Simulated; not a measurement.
# Tl3MnO4, PBEsol with spin-orbit coupling: a self-consistent calculation at fixed positions

Program: an electronic-structure code (development build), plane waves with its own PAW datasets. The cell is a known structure type with other elements put in, at an estimated volume. It was generated, and needn't be a real material.

## Input

Lengths are in Å, energies in eV and positions fractional. Keys for the starting density, mixing and convergence are left out.

```yaml
crystal:
  lattice:
    - [0.0, 5.353208, 0.0]
    - [5.353208, 0.0, 0.0]
    - [2.676604, 2.676604, -5.228556]
  atoms:
    - { symbol: Tl, position: [0.5, 0.5, 0.0] }
    - { symbol: Mn, position: [0.0, 0.0, 0.0], spin: 4.5, spin_axis: [0.74916, 0.1208, -0.65128] }
    - { symbol: Tl, position: [0.25, 0.75, 0.5] }
    - { symbol: Tl, position: [0.75, 0.25, 0.5] }
    - { symbol: O, position: [0.0989, 0.7005, 0.2006] }
    - { symbol: O, position: [0.2995, 0.2995, 0.7994] }
    - { symbol: O, position: [0.7005, 0.0989, 0.2006] }
    - { symbol: O, position: [0.9011, 0.9011, 0.7994] }
kpoints:
  mp_grid: { grid: [4, 4, 4], shift: [0.0, 0.0, 0.0] }
magnetization:
  noncollinear: true
  spin_orbit: true
scf:
  occupations: { method: gaussian, width: 0.153 }
hamiltonian:
  pseudopotentials: { kind: paw_fr }
  xc: pbesol
basis:
  ecutwfc: 420
```

## Result

- Free energy: -40100.5532 eV per cell, -5012.5692 eV per atom (its zero depends on the PAW datasets)
- Energy extrapolated to zero smearing: -40100.5303 eV per cell
- Valence electrons: 78
- k-points at the start of the run: 64
- Spin: spinor wavefunctions
- Total spin moment of the cell: about (2.0, 0.3, -0.3) μB

Electrons near each atom are the smooth valence density's integral over a sphere (radii in Å: Tl 1.40, Mn 1.40, O 0.95). The spheres may overlap, only waves up to 11 Å⁻¹ are summed, and the values aren't ionic charges. The spin moments are the program's own, under a smooth weight round each atom that overlaps its neighbours', so an atom can show some of a neighbour's spin and they needn't add up to the total.

| Atom | Electrons | Spin moment (x, y, z), μB |
|---|---|---|
| Tl 1 | 11.20 | -0.01, 0.00, 0.00 |
| Mn 2 | 15.59 | 2.01, 0.27, -0.32 |
| Tl 3 | 11.21 | -0.02, 0.00, 0.00 |
| Tl 4 | 11.21 | -0.02, 0.00, 0.00 |
| O 5 | 5.54 | 0.10, 0.01, -0.01 |
| O 6 | 5.54 | 0.10, 0.01, -0.01 |
| O 7 | 5.54 | 0.10, 0.01, -0.01 |
| O 8 | 5.54 | 0.10, 0.01, -0.01 |

Long-wave Fourier components of the smooth valence density, as its integral over the cell times exp(-iG·r), in electrons:

| h k l | d, Å | Re | Im |
|---|---|---|---|
| 0 0 1 | 5.229 | 9.41 | 0.00 |
| 0 1 0 | 4.765 | 8.21 | 0.00 |
| 0 1 1 | 4.765 | 8.21 | 0.00 |
| 1 0 0 | 4.765 | 8.21 | 0.00 |
| 1 0 1 | 4.765 | 8.21 | 0.00 |
| 1 1 1 | 3.785 | 4.90 | 0.00 |
| 1 -1 0 | 3.785 | 4.90 | 0.00 |
| 1 1 0 | 3.066 | 32.1 | 15.5 |
| 1 1 2 | 3.066 | 32.1 | -15.5 |
| 1 -1 1 | 3.066 | 32.1 | 15.5 |
| 1 -1 -1 | 3.066 | 32.1 | -15.5 |
| 0 1 2 | 2.921 | 1.54 | 0.00 |
| 0 1 -1 | 2.921 | 1.54 | 0.00 |
| 1 0 2 | 2.921 | 1.54 | 0.00 |

This state isn't known to be the ground state.
